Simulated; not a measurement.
# AuTmSn, r2SCAN: a self-consistent calculation at fixed positions

Program: an electronic-structure code (development build), plane waves with its own PAW datasets. The cell is strained, with displaced atoms. It was generated, and needn't be a real material.

## Input

Lengths are in Å, energies in eV and positions fractional. Keys for the starting density, mixing and convergence are left out.

```yaml
crystal:
  lattice:
    - [0.009333, 3.38591, 3.379524]
    - [3.303496, 0.033831, 3.355027]
    - [3.31336, 3.371277, 0.023967]
  atoms:
    - { symbol: Au, position: [0.203946, 0.262392, 0.277785] }
    - { symbol: Tm, position: [0.497116, 0.519221, 0.512488] }
    - { symbol: Sn, position: [0.97352, 0.97713, 0.061936] }
kpoints:
  mp_grid: { grid: [5, 5, 5], shift: [0.0, 0.5, 0.5] }
magnetization:
  spin_polarized: false
scf:
  occupations: { method: fermi_dirac }
  lower_state_search: standard
hamiltonian:
  pseudopotentials: { kind: paw }
  xc: r2scan
basis:
  ecutwfc: 500
```

## Result

- Free energy: -32126.3626 eV per cell, -10708.7875 eV per atom (its zero depends on the PAW datasets)
- Energy extrapolated to zero smearing: -32126.1872 eV per cell
- Valence electrons: 56
- k-points at the start of the run: 63
- Spin: not polarised

Electrons near each atom are the smooth valence density's integral over a sphere (radii in Å: Au 1.40, Tm 1.40, Sn 1.40). The spheres may overlap, only waves up to 11 Å⁻¹ are summed, and the values aren't ionic charges.

| Atom | Electrons |
|---|---|
| Au 1 | 18.04 |
| Tm 2 | 20.90 |
| Sn 3 | 12.31 |

Long-wave Fourier components of the smooth valence density, as its integral over the cell times exp(-iG·r), in electrons:

| h k l | d, Å | Re | Im |
|---|---|---|---|
| 1 1 1 | 3.882 | -8.26 | 16.6 |
| 1 0 0 | 3.868 | -4.06 | -12.2 |
| 0 0 1 | 3.846 | -11.1 | -16.2 |
| 0 1 0 | 3.831 | -9.02 | -10.4 |
| 1 0 1 | 3.361 | 12.7 | -4.46 |
| 1 1 0 | 3.355 | 12.6 | -1.69 |
| 0 1 1 | 3.304 | 12.5 | -2.26 |
| 2 1 1 | 2.392 | 28.5 | 1.30 |
| 1 1 2 | 2.363 | 27.6 | -7.57 |
| 0 1 -1 | 2.358 | 27.9 | 3.53 |
| 1 0 -1 | 2.354 | 26.8 | 8.65 |
| 1 2 1 | 2.354 | 28.1 | -3.95 |
| 1 -1 0 | 2.349 | 27.9 | 5.21 |
| 2 1 2 | 2.035 | -5.33 | -5.78 |

This state isn't known to be the ground state.
